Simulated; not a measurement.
# Sr2B4Ir4, a composed functional: a self-consistent calculation at fixed positions

Program: an electronic-structure code (development build), plane waves with its own PAW datasets. The cell is strained, with displaced atoms. It was generated, and needn't be a real material.

## Input

Lengths are in Å, energies in eV and positions fractional. Keys for the starting density, mixing and convergence are left out.

```yaml
crystal:
  lattice:
    - [-0.027922, 4.800056, 3.180851]
    - [0.04137, -4.751603, 3.10525]
    - [5.355397, -0.063732, -3.131087]
  atoms:
    - { symbol: Sr, position: [0.987771, 0.977654, 0.008279] }
    - { symbol: Sr, position: [0.749783, 0.259674, 0.486573] }
    - { symbol: B, position: [0.281218, 0.659793, 0.951131] }
    - { symbol: B, position: [0.707961, 0.340227, 0.01273] }
    - { symbol: B, position: [0.441342, 0.563243, 0.486632] }
    - { symbol: B, position: [0.09732, 0.959473, 0.522245] }
    - { symbol: Ir, position: [0.42969, 0.358937, 0.76519] }
    - { symbol: Ir, position: [0.604637, 0.607491, 0.246949] }
    - { symbol: Ir, position: [0.359958, 0.898564, 0.755075] }
    - { symbol: Ir, position: [0.149813, 0.622977, 0.244569] }
kpoints:
  mp_grid: { grid: [2, 2, 2], shift: [0, 0, 0] }
magnetization:
  spin_polarized: false
scf:
  occupations: { method: fermi_dirac }
hamiltonian:
  pseudopotentials: { kind: paw }
  xc:
    exchange: pbe
    correlation: pbe
    exx: { coeff: 0.481, omega: 0.211 }
basis:
  ecutwfc: 420
```

## Result

The hybrid ran on the mesh above. Its free energy and density were then corrected to a 4×4×4 mesh, by adding the change that a PBE run showed between the two meshes.

- Free energy: -55481.3493 eV per cell, -5548.1349 eV per atom (its zero depends on the PAW datasets)
- Valence electrons: 100
- k-points at the start of the run: 8
- Spin: not polarised

Electrons near each atom are the smooth valence density's integral over a sphere (radii in Å: Sr 1.40, B 1.15, Ir 1.40). The spheres may overlap, only waves up to 11 Å⁻¹ are summed, and the values aren't ionic charges.

| Atom | Electrons |
|---|---|
| Sr 1 | 8.06 |
| Sr 2 | 8.09 |
| B 3 | 2.82 |
| B 4 | 3.24 |
| B 5 | 2.96 |
| B 6 | 3.03 |
| Ir 7 | 16.58 |
| Ir 8 | 16.33 |
| Ir 9 | 16.49 |
| Ir 10 | 16.32 |

Long-wave Fourier components of the smooth valence density, as its integral over the cell times exp(-iG·r), in electrons:

| h k l | d, Å | Re | Im |
|---|---|---|---|
| 0 0 1 | 5.362 | 2.49 | -0.44 |
| 1 -1 0 | 4.775 | -0.85 | -7.82 |
| 1 0 -1 | 4.751 | -10.3 | 12.7 |
| 1 0 0 | 4.735 | -18.0 | -13.5 |
| 0 1 0 | 4.710 | -13.8 | 10.9 |
| 0 1 -1 | 4.667 | -15.1 | -16.4 |
| 1 -1 -1 | 3.592 | -3.04 | 0.54 |
| 1 -1 1 | 3.540 | 16.4 | -1.56 |
| 1 1 -1 | 3.143 | -0.28 | 5.03 |
| 1 0 -2 | 2.967 | 19.8 | 20.9 |
| 0 1 1 | 2.964 | 16.7 | 20.5 |
| 1 0 1 | 2.956 | 13.9 | -16.9 |
| 0 1 -2 | 2.932 | 14.0 | -13.2 |
| 2 -1 -1 | 2.769 | 0.32 | 0.79 |

This state isn't known to be the ground state.
